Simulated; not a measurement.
# Cr2O2Br2, a composed functional: a self-consistent calculation at fixed positions

Program: an electronic-structure code (development build), plane waves with its own PAW datasets. The cell is strained, with displaced atoms. It was generated, and needn't be a real material.

## Input

Lengths are in Å, energies in eV and positions fractional. Keys for the starting density, mixing and convergence are left out.

```yaml
crystal:
  lattice:
    - [3.90451, 0.005378, -0.043768]
    - [0.0045, 3.257513, 0.004264]
    - [-0.09472, 0.01103, 8.434756]
  atoms:
    - { symbol: Cr, position: [0.296067, 0.26055, 0.090387], spin: 3.0 }
    - { symbol: Cr, position: [0.72815, 0.760076, 0.88434], spin: -3.0 }
    - { symbol: O, position: [0.28289, 0.768879, 0.976534] }
    - { symbol: O, position: [0.776518, 0.244413, 0.02835] }
    - { symbol: Br, position: [0.256817, 0.784694, 0.318405] }
    - { symbol: Br, position: [0.747656, 0.222476, 0.669096] }
kpoints:
  mp_grid: { grid: [5, 6, 2], shift: [0, 0, 0] }
magnetization:
  spin_polarized: true
scf:
  occupations: { method: fermi_dirac, width: 0.1279 }
hamiltonian:
  pseudopotentials: { kind: paw }
  xc: { preset: r2scan0, exx: 0.284 }
basis:
  ecutwfc: 500
```

## Result

- Free energy: -13487.9757 eV per cell, -2247.9960 eV per atom (its zero depends on the PAW datasets)
- Energy extrapolated to zero smearing: -13487.9757 eV per cell
- Valence electrons: 54
- k-points at the start of the run: 32
- Spin: collinear
- Total spin moment of the cell: about 0.0 μB

Electrons near each atom are the smooth valence density's integral over a sphere (radii in Å: Cr 1.40, O 0.95, Br 1.40). The spheres may overlap, only waves up to 11 Å⁻¹ are summed, and the values aren't ionic charges. The spin moments are the program's own, from other spheres that don't overlap.

| Atom | Electrons | Spin moment, μB |
|---|---|---|
| Cr 1 | 13.91 | 2.38 |
| Cr 2 | 13.57 | -2.45 |
| O 3 | 5.89 | 0.02 |
| O 4 | 5.81 | 0.02 |
| Br 5 | 6.19 | -0.01 |
| Br 6 | 6.22 | 0.01 |

Long-wave Fourier components of the smooth valence density, as its integral over the cell times exp(-iG·r), in electrons:

| h k l | d, Å | Re | Im |
|---|---|---|---|
| 0 0 1 | 8.433 | 26.5 | 1.17 |
| 0 0 2 | 4.217 | 10.4 | 0.26 |
| 1 0 0 | 3.904 | -4.95 | 0.39 |
| 1 0 -1 | 3.573 | 13.4 | -1.33 |
| 1 0 1 | 3.513 | -20.4 | -0.48 |
| 0 1 0 | 3.257 | 2.04 | -0.06 |
| 0 1 1 | 3.041 | -7.30 | -0.05 |
| 0 1 -1 | 3.036 | 7.53 | -1.34 |
| 1 0 -2 | 2.897 | 8.43 | -2.87 |
| 1 0 2 | 2.833 | -11.1 | -1.83 |
| 0 0 3 | 2.811 | 6.42 | -1.28 |
| 0 1 2 | 2.581 | -21.7 | -1.54 |
| 0 1 -2 | 2.575 | 21.4 | -3.83 |
| 1 1 0 | 2.505 | -4.41 | 0.29 |

This state isn't known to be the ground state. A hybrid can settle in a wrong state on a partly filled d or f shell, so these values are doubtful.
